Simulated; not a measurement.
# O2Lu2S, a composed functional: a self-consistent calculation at fixed positions

Program: an electronic-structure code (development build), plane waves with its own PAW datasets. The cell is a known structure type with other elements put in, at an estimated volume. It was generated, and needn't be a real material.

## Input

Lengths are in Å, energies in eV and positions fractional. Keys for the starting density, mixing and convergence are left out.

```yaml
crystal:
  lattice:
    - [3.743686, 0.0, 0.0]
    - [-1.871843, 3.242129, 0.0]
    - [0.0, 0.0, 6.657088]
  atoms:
    - { symbol: O, position: [0.3333, 0.6667, 0.62] }
    - { symbol: O, position: [0.6667, 0.3333, 0.38] }
    - { symbol: Lu, position: [0.3333, 0.6667, 0.29] }
    - { symbol: Lu, position: [0.6667, 0.3333, 0.71] }
    - { symbol: S, position: [0.0, 0.0, 0.0] }
kpoints:
  mp_grid: { grid: [6, 6, 3], shift: [0.0, 0.0, 0.5] }
magnetization:
  spin_polarized: false
scf:
  occupations: { method: fermi_dirac }
  lower_state_search: "off"
hamiltonian:
  pseudopotentials: { kind: paw }
  xc: { exchange: { b88: 0.59, rpbe: 0.41 }, correlation: pbe }
basis:
  ecutwfc: 420
```

## Result

- Free energy: -31569.5521 eV per cell, -6313.9104 eV per atom (its zero depends on the PAW datasets)
- Energy extrapolated to zero smearing: -31569.5521 eV per cell
- Valence electrons: 68
- k-points at the start of the run: 34
- Spin: not polarised

Electrons near each atom are the smooth valence density's integral over a sphere (radii in Å: O 0.95, Lu 1.40, S 1.32). The spheres may overlap, only waves up to 11 Å⁻¹ are summed, and the values aren't ionic charges.

| Atom | Electrons |
|---|---|
| O 1 | 5.76 |
| O 2 | 5.76 |
| Lu 3 | 23.00 |
| Lu 4 | 23.00 |
| S 5 | 5.42 |

Long-wave Fourier components of the smooth valence density, as its integral over the cell times exp(-iG·r), in electrons:

| h k l | d, Å | Re | Im |
|---|---|---|---|
| 0 0 1 | 6.657 | -14.4 | 0.00 |
| 0 0 2 | 3.329 | -28.0 | 0.00 |
| 0 1 0 | 3.242 | -19.7 | 0.00 |
| 1 0 0 | 3.242 | -19.7 | 0.00 |
| 1 -1 0 | 3.242 | -19.8 | 0.00 |
| 0 1 1 | 2.915 | 33.1 | 0.00 |
| 0 1 -1 | 2.915 | -13.0 | 0.00 |
| 1 0 1 | 2.915 | -13.0 | 0.00 |
| 1 0 -1 | 2.915 | 33.1 | 0.00 |
| 1 -1 1 | 2.915 | 33.1 | 0.00 |
| 1 -1 -1 | 2.915 | -13.0 | 0.00 |
| 0 1 2 | 2.322 | 8.13 | 0.00 |
| 0 1 -2 | 2.322 | 19.6 | 0.00 |
| 1 0 2 | 2.322 | 19.6 | 0.00 |

This state isn't known to be the ground state.
